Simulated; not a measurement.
# Na2O2Pt, Hartree-Fock: a self-consistent calculation at fixed positions

Program: an electronic-structure code (development build), plane waves with its own PAW datasets. The cell is strained, with displaced atoms. It was generated, and needn't be a real material.

## Input

Lengths are in Å, energies in eV and positions fractional. Keys for the starting density, mixing and convergence are left out.

```yaml
crystal:
  lattice:
    - [-0.023775, 3.12735, 0.000819]
    - [4.278675, -0.03495, 0.029937]
    - [2.096148, 1.544941, -4.738461]
  atoms:
    - { symbol: Na, position: [0.299009, 0.313231, 0.355189] }
    - { symbol: Na, position: [0.649652, 0.672648, 0.650656] }
    - { symbol: O, position: [0.381658, 0.841053, 0.267587] }
    - { symbol: O, position: [0.63015, 0.173358, 0.71575] }
    - { symbol: Pt, position: [0.995983, 0.934147, 0.008842] }
kpoints:
  mp_grid: { grid: [4, 3, 2], shift: [0, 0, 0] }
magnetization:
  spin_polarized: false
scf:
  occupations: { method: fermi_dirac, width: 0.0159 }
hamiltonian:
  pseudopotentials: { kind: paw }
  xc: hf
basis:
  ecutwfc: 420
```

## Result

The hybrid ran on the mesh above. Its free energy and density were then corrected to a 6×5×4 mesh, by adding the change that a PBE run showed between the two meshes.

- Free energy: -16464.6511 eV per cell, -3292.9302 eV per atom (its zero depends on the PAW datasets)
- Valence electrons: 48
- k-points at the start of the run: 14
- Spin: not polarised

Electrons near each atom are the smooth valence density's integral over a sphere (radii in Å: Na 1.40, O 0.95, Pt 1.40). The spheres may overlap, only waves up to 11 Å⁻¹ are summed, and the values aren't ionic charges.

| Atom | Electrons |
|---|---|
| Na 1 | 8.61 |
| Na 2 | 8.64 |
| O 3 | 5.89 |
| O 4 | 5.81 |
| Pt 5 | 17.18 |

Long-wave Fourier components of the smooth valence density, as the integral over the cell of the density times exp(-iG·r), in electrons:

| h k l | d, Å | Re | Im |
|---|---|---|---|
| 0 0 1 | 4.753 | 3.24 | -0.69 |
| 0 1 0 | 3.921 | 10.9 | 4.74 |
| 0 1 1 | 3.881 | 13.4 | 4.51 |
| 1 0 0 | 2.971 | -1.67 | -0.46 |
| 1 0 1 | 2.970 | -0.34 | -1.25 |
| 0 1 -1 | 2.563 | 12.8 | 5.71 |
| 1 -1 0 | 2.544 | 12.9 | -2.14 |
| 0 1 2 | 2.530 | 14.7 | 2.43 |
| 1 1 1 | 2.506 | 12.5 | 5.97 |
| 0 0 2 | 2.377 | -2.02 | -1.57 |
| 1 -1 1 | 2.250 | 2.87 | -3.94 |
| 1 -1 -1 | 2.236 | 0.04 | -3.47 |
| 1 0 -1 | 2.227 | 24.8 | 2.15 |
| 1 0 2 | 2.225 | 25.5 | 1.16 |

This state isn't known to be the ground state.
